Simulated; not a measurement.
# PS, r2SCAN: a self-consistent calculation at fixed positions

Program: an electronic-structure code (development build), plane waves with its own PAW datasets. The cell is a known structure type with other elements put in, at an estimated volume. It was generated, and needn't be a real material.

## Input

Lengths are in Å, energies in eV and positions fractional. Keys for the starting density, mixing and convergence are left out.

```yaml
crystal:
  lattice:
    - [0.0, 2.593388, 2.593388]
    - [2.593388, 0.0, 2.593388]
    - [2.593388, 2.593388, 0.0]
  atoms:
    - { symbol: P, position: [0.0, 0.0, 0.0] }
    - { symbol: S, position: [0.5, 0.5, 0.5] }
kpoints:
  mp_grid: { grid: [6, 6, 6], shift: [0.0, 0.0, 0.0] }
magnetization:
  spin_polarized: false
scf:
  occupations: { method: fermi_dirac, width: 0.0175 }
  lower_state_search: "off"
hamiltonian:
  pseudopotentials: { kind: paw }
  xc: r2scan
basis:
  ecutwfc: 500
```

## Result

- Free energy: -1664.0199 eV per cell, -832.0099 eV per atom (its zero depends on the PAW datasets)
- Energy extrapolated to zero smearing: -1664.0193 eV per cell
- Valence electrons: 11
- k-points at the start of the run: 16
- Spin: not polarised

Electrons near each atom are the smooth valence density's integral over a sphere (radii in Å: P 1.39, S 1.32). The spheres may overlap, only waves up to 11 Å⁻¹ are summed, and the values aren't ionic charges.

| Atom | Electrons |
|---|---|
| P 1 | 4.21 |
| S 2 | 5.21 |

Long-wave Fourier components of the smooth valence density, as its integral over the cell times exp(-iG·r), in electrons:

| h k l | d, Å | Re | Im |
|---|---|---|---|
| 0 0 1 | 2.995 | -0.86 | 0.00 |
| 0 1 0 | 2.995 | -0.86 | 0.00 |
| 1 0 0 | 2.995 | -0.86 | 0.00 |
| 1 1 1 | 2.995 | -0.86 | 0.00 |
| 0 1 1 | 2.593 | 3.03 | 0.00 |
| 1 0 1 | 2.593 | 3.03 | 0.00 |
| 1 1 0 | 2.593 | 3.03 | 0.00 |
| 0 1 -1 | 1.834 | 0.54 | 0.00 |
| 1 0 -1 | 1.834 | 0.54 | 0.00 |
| 1 1 2 | 1.834 | 0.54 | 0.00 |
| 1 2 1 | 1.834 | 0.54 | 0.00 |
| 1 -1 0 | 1.834 | 0.54 | 0.00 |
| 2 1 1 | 1.834 | 0.54 | 0.00 |
| 0 1 2 | 1.564 | -0.18 | 0.00 |

This state isn't known to be the ground state.
